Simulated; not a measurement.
# RbVF3, PBEsol: a self-consistent calculation at fixed positions

Program: an electronic-structure code (development build), plane waves with its own PAW datasets. The cell is a crystal's, with a point defect. It was generated, and needn't be a real material.

## Input

Lengths are in Å, energies in eV and positions fractional. Keys for the starting density, mixing and convergence are left out.

```yaml
crystal:
  lattice:
    - [4.17946, -0.059697, 0.040472]
    - [-0.059697, 4.270326, 0.084634]
    - [0.040472, 0.084634, 4.100124]
  atoms:
    - { symbol: Rb, position: [0.997765, 0.986873, 0.984105] }
    - { symbol: V, position: [0.492208, 0.492838, 0.987453] }
    - { symbol: F, position: [0.990867, 0.481464, 0.486025] }
    - { symbol: F, position: [0.512135, 0.005326, 0.49752] }
    - { symbol: F, position: [0.513321, 0.499283, 0.493096] }
kpoints:
  mp_grid: { grid: [4, 4, 5], shift: [0.0, 0.5, 0.0] }
magnetization:
  spin_polarized: false
scf:
  occupations: { method: fermi_dirac }
  lower_state_search: "off"
hamiltonian:
  pseudopotentials: { kind: paw }
  xc: pbesol
basis:
  ecutwfc: 420
```

## Result

- Free energy: -8498.8959 eV per cell, -1699.7792 eV per atom (its zero depends on the PAW datasets)
- Energy extrapolated to zero smearing: -8498.7361 eV per cell
- Valence electrons: 43
- k-points at the start of the run: 40
- Spin: not polarised

Electrons near each atom are the smooth valence density's integral over a sphere (radii in Å: Rb 1.40, V 1.40, F 0.96). The spheres may overlap, only waves up to 11 Å⁻¹ are summed, and the values aren't ionic charges.

| Atom | Electrons |
|---|---|
| Rb 1 | 7.53 |
| V 2 | 11.72 |
| F 3 | 6.62 |
| F 4 | 6.63 |
| F 5 | 6.67 |

Long-wave Fourier components of the smooth valence density, as its integral over the cell times exp(-iG·r), in electrons:

| h k l | d, Å | Re | Im |
|---|---|---|---|
| 0 1 0 | 4.266 | -10.2 | -0.93 |
| 1 0 0 | 4.178 | -10.2 | 0.93 |
| 0 0 1 | 4.097 | -3.28 | 0.43 |
| 1 -1 0 | 3.029 | 6.84 | -0.14 |
| 0 1 1 | 3.017 | 1.16 | 1.20 |
| 1 0 1 | 2.955 | 1.34 | -1.92 |
| 1 1 0 | 2.943 | 6.64 | 0.39 |
| 0 1 -1 | 2.897 | 1.14 | 0.42 |
| 1 0 -1 | 2.896 | 1.10 | -1.07 |
| 1 -1 -1 | 2.452 | 14.9 | -1.42 |
| 1 1 1 | 2.440 | 14.5 | 2.75 |
| 1 -1 1 | 2.419 | 14.8 | 0.88 |
| 1 1 -1 | 2.343 | 14.2 | 0.46 |
| 0 2 0 | 2.133 | 20.9 | 1.63 |

This state isn't known to be the ground state.
